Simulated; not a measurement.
# Br6B2, r2SCAN: a self-consistent calculation at fixed positions

Program: an electronic-structure code (development build), plane waves with its own PAW datasets. The cell is a crystal's, with a point defect. It was generated, and needn't be a real material.

## Input

Lengths are in Å, energies in eV and positions fractional. Keys for the starting density, mixing and convergence are left out.

```yaml
crystal:
  lattice:
    - [6.609297, -0.01567, -0.158851]
    - [-3.318219, 5.687668, 0.055334]
    - [-0.170208, -0.029807, 6.897879]
  atoms:
    - { symbol: Br, position: [0.331932, 0.013653, 0.229028] }
    - { symbol: B, position: [0.341802, 0.345991, 0.759198] }
    - { symbol: Br, position: [0.013172, 0.340637, 0.257383] }
    - { symbol: Br, position: [0.687079, 0.012182, 0.760302] }
    - { symbol: Br, position: [0.69549, 0.656943, 0.269825] }
    - { symbol: Br, position: [0.018094, 0.673158, 0.742496] }
    - { symbol: Br, position: [0.346341, 0.678708, 0.249629] }
    - { symbol: B, position: [0.688826, 0.357583, 0.777601] }
kpoints:
  mp_grid: { grid: [3, 3, 3], shift: [0.5, 0.0, 0.5] }
magnetization:
  spin_polarized: false
scf:
  occupations: { method: fermi_dirac }
  lower_state_search: "off"
hamiltonian:
  pseudopotentials: { kind: paw }
  xc: r2scan
total_charge: -2
basis:
  ecutwfc: 500
```

## Result

- Free energy: -17056.9244 eV per cell, -2132.1156 eV per atom (its zero depends on the PAW datasets)
- Energy extrapolated to zero smearing: -17056.8067 eV per cell
- Valence electrons: 50
- k-points at the start of the run: 14
- Spin: not polarised

Electrons near each atom are the smooth valence density's integral over a sphere (radii in Å: Br 1.40, B 1.15). The spheres may overlap, only waves up to 11 Å⁻¹ are summed, and the values aren't ionic charges.

| Atom | Electrons |
|---|---|
| Br 1 | 6.23 |
| B 2 | 2.02 |
| Br 3 | 6.28 |
| Br 4 | 6.10 |
| Br 5 | 6.20 |
| Br 6 | 6.14 |
| Br 7 | 6.53 |
| B 8 | 2.31 |

Long-wave Fourier components of the smooth valence density, as its integral over the cell times exp(-iG·r), in electrons:

| h k l | d, Å | Re | Im |
|---|---|---|---|
| 0 0 1 | 6.892 | 0.48 | -6.60 |
| 1 -1 0 | 5.721 | -6.42 | 1.52 |
| 1 0 0 | 5.696 | -0.93 | 0.28 |
| 0 1 0 | 5.680 | -2.71 | 4.93 |
| 1 0 -1 | 4.494 | 6.76 | -3.38 |
| 1 -1 -1 | 4.486 | -4.74 | 1.50 |
| 0 1 -1 | 4.402 | -1.89 | -3.46 |
| 0 1 1 | 4.364 | 4.18 | 1.60 |
| 1 -1 1 | 4.322 | 3.03 | -2.34 |
| 1 0 1 | 4.294 | -8.18 | 2.17 |
| 0 0 2 | 3.446 | -23.5 | 1.08 |
| 2 -1 0 | 3.302 | -3.83 | 2.80 |
| 1 -2 0 | 3.292 | -4.87 | -0.75 |
| 1 1 0 | 3.277 | -4.23 | -1.24 |

This state isn't known to be the ground state.
